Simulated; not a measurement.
# RbScS2, r2SCAN: a self-consistent calculation at fixed positions

Program: an electronic-structure code (development build), plane waves with its own PAW datasets. The cell is a slab in vacuum. It was generated, and needn't be a real material.

## Input

Lengths are in Å, energies in eV and positions fractional. Keys for the starting density, mixing and convergence are left out.

```yaml
crystal:
  lattice:
    - [3.849416, 0.0, 0.0]
    - [1.906632, -3.373581, 0.0]
    - [0.0, 0.0, 17.12255]
  atoms:
    - { symbol: Rb, position: [0.68258, 0.727849, 0.381964] }
    - { symbol: Sc, position: [0.349047, 0.404497, 0.153099] }
    - { symbol: S, position: [0.026973, 0.038675, 0.235483] }
    - { symbol: S, position: [0.729686, 0.71254, 0.073123] }
kpoints:
  mp_grid: { grid: [5, 5, 1], shift: [0.5, 0.5, 0.0] }
magnetization:
  spin_polarized: false
scf:
  occupations: { method: cold, width: 0.0367 }
  lower_state_search: "off"
hamiltonian:
  pseudopotentials: { kind: paw }
  xc: r2scan
basis:
  ecutwfc: 500
```

## Result

- Free energy: -7236.0589 eV per cell, -1809.0147 eV per atom (its zero depends on the PAW datasets)
- Energy extrapolated to zero smearing: -7236.0589 eV per cell
- Valence electrons: 32
- k-points at the start of the run: 13
- Spin: not polarised

Electrons near each atom are the smooth valence density's integral over a sphere (radii in Å: Rb 1.40, Sc 1.40, S 1.32). The spheres may overlap, only waves up to 11 Å⁻¹ are summed, and the values aren't ionic charges.

| Atom | Electrons |
|---|---|
| Rb 1 | 7.47 |
| Sc 2 | 9.45 |
| S 3 | 5.37 |
| S 4 | 5.28 |

Long-wave Fourier components of the smooth valence density, as its integral over the cell times exp(-iG·r), in electrons:

| h k l | d, Å | Re | Im |
|---|---|---|---|
| 0 0 1 | 17.123 | 5.70 | -23.1 |
| 0 0 2 | 8.561 | -4.95 | -6.86 |
| 0 0 3 | 5.707 | -4.76 | -7.64 |
| 0 0 4 | 4.281 | -8.96 | 3.60 |
| 0 0 5 | 3.425 | 3.91 | 4.13 |
| 0 1 0 | 3.374 | -3.88 | 3.23 |
| 1 0 0 | 3.351 | -3.10 | 1.40 |
| 1 1 0 | 3.336 | -3.85 | 1.84 |
| 0 1 1 | 3.310 | -2.46 | -0.69 |
| 0 1 -1 | 3.310 | -3.72 | -5.23 |
| 1 0 1 | 3.289 | -1.65 | -2.00 |
| 1 0 -1 | 3.289 | -0.13 | -5.16 |
| 1 1 1 | 3.274 | 2.74 | 5.54 |
| 1 1 -1 | 3.274 | -1.41 | 3.60 |

This state isn't known to be the ground state.
